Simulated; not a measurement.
# Ba2Y2S2O2, LDA: a self-consistent calculation at fixed positions

Program: an electronic-structure code (development build), plane waves with its own PAW datasets. The cell is a known structure type with other elements put in, at an estimated volume. It was generated, and needn't be a real material.

## Input

Lengths are in Å, energies in eV and positions fractional. Keys for the starting density, mixing and convergence are left out.

```yaml
crystal:
  lattice:
    - [4.159826, 0.0, 0.0]
    - [2.079913, -6.748128, 0.0]
    - [0.0, 0.0, -6.423114]
  atoms:
    - { symbol: Ba, position: [0.39205, 0.2159, 0.75] }
    - { symbol: Ba, position: [0.60795, 0.7841, 0.25] }
    - { symbol: "Y", position: [0.09778, 0.80444, 0.75] }
    - { symbol: "Y", position: [0.90222, 0.19556, 0.25] }
    - { symbol: S, position: [0.69394, 0.61212, 0.75] }
    - { symbol: S, position: [0.30606, 0.38788, 0.25] }
    - { symbol: O, position: [0.0, 0.0, 0.0] }
    - { symbol: O, position: [0.0, 0.0, 0.5] }
kpoints:
  mp_grid: { grid: [5, 3, 3], shift: [0.0, 0.5, 0.0] }
magnetization:
  spin_polarized: false
scf:
  occupations: { method: fermi_dirac }
  lower_state_search: "off"
hamiltonian:
  pseudopotentials: { kind: paw }
  xc: lda
basis:
  ecutwfc: 420
```

## Result

- Free energy: -21912.2809 eV per cell, -2739.0351 eV per atom (its zero depends on the PAW datasets)
- Energy extrapolated to zero smearing: -21912.1967 eV per cell
- Valence electrons: 66
- k-points at the start of the run: 16
- Spin: not polarised

Electrons near each atom are the smooth valence density's integral over a sphere (radii in Å: Ba 1.40, Y 1.40, S 1.32, O 0.95). The spheres may overlap, only waves up to 11 Å⁻¹ are summed, and the values aren't ionic charges.

| Atom | Electrons |
|---|---|
| Ba 1 | 7.39 |
| Ba 2 | 7.39 |
| Y 3 | 9.46 |
| Y 4 | 9.46 |
| S 5 | 5.47 |
| S 6 | 5.47 |
| O 7 | 5.68 |
| O 8 | 5.68 |

Long-wave Fourier components of the smooth valence density, as its integral over the cell times exp(-iG·r), in electrons:

| h k l | d, Å | Re | Im |
|---|---|---|---|
| 0 1 0 | 6.748 | 13.0 | 0.00 |
| 0 1 1 | 4.652 | -8.44 | 0.00 |
| 0 1 -1 | 4.652 | 8.44 | 0.00 |
| 1 0 0 | 3.975 | 10.9 | 0.00 |
| 1 1 0 | 3.975 | 10.9 | 0.00 |
| 1 0 1 | 3.380 | 6.10 | 0.00 |
| 1 0 -1 | 3.380 | -6.10 | 0.00 |
| 1 1 1 | 3.380 | -6.10 | 0.00 |
| 1 1 -1 | 3.380 | 6.10 | 0.00 |
| 0 2 0 | 3.374 | -6.17 | 0.00 |
| 0 0 2 | 3.212 | -16.0 | 0.00 |
| 1 2 0 | 3.054 | 14.3 | 0.00 |
| 1 -1 0 | 3.054 | 14.3 | 0.00 |
| 0 2 1 | 2.987 | 1.33 | 0.00 |

This state isn't known to be the ground state.
